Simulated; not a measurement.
# LiS, Hartree-Fock: a self-consistent calculation at fixed positions

Program: an electronic-structure code (development build), plane waves with its own PAW datasets. The cell is a known structure type with other elements put in, then strained and with its atoms displaced. It was generated, and needn't be a real material.

## Input

Lengths are in Å, energies in eV and positions fractional. Keys for the starting density, mixing and convergence are left out.

```yaml
crystal:
  lattice:
    - [0.027595, 2.532313, 2.512226]
    - [2.462736, -0.005911, 2.545732]
    - [2.438445, 2.541529, 0.018379]
  atoms:
    - { symbol: Li, position: [0.009205, 0.077059, 0.961266] }
    - { symbol: S, position: [0.507246, 0.543882, 0.525925] }
kpoints:
  mp_grid: { grid: [4, 4, 4], shift: [0, 0, 0] }
magnetization:
  spin_polarized: false
scf:
  occupations: { method: gaussian, width: 0.0388 }
hamiltonian:
  pseudopotentials: { kind: paw }
  xc: hf
basis:
  ecutwfc: 420
```

## Result

The hybrid ran on the mesh above. Its free energy and density were then corrected to a 6×6×6 mesh, by adding the change that a PBE run showed between the two meshes.

- Free energy: -1090.5146 eV per cell, -545.2573 eV per atom (its zero depends on the PAW datasets)
- Valence electrons: 9
- k-points at the start of the run: 36
- Spin: not polarised

Electrons near each atom are the smooth valence density's integral over a sphere (radii in Å: Li 1.40, S 1.32). The spheres may overlap, only waves up to 11 Å⁻¹ are summed, and the values aren't ionic charges.

| Atom | Electrons |
|---|---|
| Li 1 | 3.01 |
| S 2 | 5.09 |

Long-wave Fourier components of the smooth valence density, as its integral over the cell times exp(-iG·r), in electrons:

| h k l | d, Å | Re | Im |
|---|---|---|---|
| 0 1 0 | 2.909 | -0.71 | -0.20 |
| 1 1 1 | 2.900 | -0.40 | 0.60 |
| 0 0 1 | 2.870 | -0.57 | 0.84 |
| 1 0 0 | 2.857 | -0.52 | 0.00 |
| 1 0 1 | 2.540 | 3.36 | -0.04 |
| 1 1 0 | 2.519 | 3.07 | -1.41 |
| 0 1 1 | 2.436 | 3.04 | -1.07 |
| 0 1 -1 | 1.794 | 1.39 | -0.97 |
| 2 1 1 | 1.783 | 1.61 | -0.66 |
| 1 2 1 | 1.770 | 1.24 | -1.22 |
| 1 1 2 | 1.760 | 1.65 | -0.29 |
| 1 -1 0 | 1.757 | 1.56 | 0.64 |
| 1 0 -1 | 1.733 | 1.60 | -0.37 |
| 1 -1 1 | 1.529 | 1.02 | 0.78 |

This state isn't known to be the ground state.
